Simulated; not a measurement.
# Mo2Br8, r2SCAN with spin-orbit coupling: a self-consistent calculation at fixed positions

Program: an electronic-structure code (development build), plane waves with its own PAW datasets. The cell is a known structure type with other elements put in, at an estimated volume. It was generated, and needn't be a real material.

## Input

Lengths are in Å, energies in eV and positions fractional. Keys for the starting density, mixing and convergence are left out.

```yaml
crystal:
  lattice:
    - [6.547118, 0.0, 0.0]
    - [0.0, 7.633648, 0.0]
    - [-2.094043, 0.0, 6.064337]
  atoms:
    - { symbol: Mo, position: [0.5, 0.33737, 0.25] }
    - { symbol: Mo, position: [0.5, 0.66263, 0.75] }
    - { symbol: Br, position: [0.2742, 0.6063, 0.0029] }
    - { symbol: Br, position: [0.7258, 0.6063, 0.4971] }
    - { symbol: Br, position: [0.7258, 0.3937, 0.9971] }
    - { symbol: Br, position: [0.2742, 0.3937, 0.5029] }
    - { symbol: Br, position: [0.2443, 0.1375, 0.0233] }
    - { symbol: Br, position: [0.7557, 0.1375, 0.4767] }
    - { symbol: Br, position: [0.7557, 0.8625, 0.9767] }
    - { symbol: Br, position: [0.2443, 0.8625, 0.5233] }
kpoints:
  mp_grid: { grid: [3, 3, 3], shift: [0.5, 0.5, 0.5] }
magnetization:
  noncollinear: true
  spin_orbit: true
scf:
  occupations: { method: gaussian, width: 0.1332 }
hamiltonian:
  pseudopotentials: { kind: paw_fr }
  xc: r2scan
basis:
  ecutwfc: 500
```

## Result

- Free energy: -32244.3476 eV per cell, -3224.4348 eV per atom (its zero depends on the PAW datasets)
- Energy extrapolated to zero smearing: -32244.2723 eV per cell
- Valence electrons: 84
- k-points at the start of the run: 10
- Spin: spinor wavefunctions, with every site's spin moment under 0.01 μB

Electrons near each atom are the smooth valence density's integral over a sphere (radii in Å: Mo 1.40, Br 1.40). The spheres may overlap, only waves up to 11 Å⁻¹ are summed, and the values aren't ionic charges.

| Atom | Electrons |
|---|---|
| Mo 1 | 12.53 |
| Mo 2 | 12.53 |
| Br 3 | 6.12 |
| Br 4 | 6.12 |
| Br 5 | 6.12 |
| Br 6 | 6.12 |
| Br 7 | 6.11 |
| Br 8 | 6.11 |
| Br 9 | 6.11 |
| Br 10 | 6.11 |

Long-wave Fourier components of the smooth valence density, as its integral over the cell times exp(-iG·r), in electrons:

| h k l | d, Å | Re | Im |
|---|---|---|---|
| 0 1 0 | 7.634 | -16.2 | 0.00 |
| 1 0 0 | 6.189 | -26.3 | 0.00 |
| 1 1 0 | 4.807 | 13.8 | 0.00 |
| 1 -1 0 | 4.807 | 13.8 | 0.00 |
| 0 1 1 | 4.748 | -20.0 | 0.00 |
| 0 1 -1 | 4.748 | 20.0 | 0.00 |
| 1 1 -1 | 4.341 | -19.7 | 0.00 |
| 1 -1 -1 | 4.341 | 19.7 | 0.00 |
| 0 2 0 | 3.817 | -7.44 | 0.00 |
| 1 1 1 | 3.374 | 12.3 | 0.00 |
| 1 -1 1 | 3.374 | -12.3 | 0.00 |
| 1 2 0 | 3.249 | 6.93 | 0.00 |
| 1 -2 0 | 3.249 | 6.93 | 0.00 |
| 0 2 1 | 3.230 | 12.4 | 0.00 |

A later search on this cell and these settings reached a state 140 meV per atom lower, so the state above isn't the ground state.
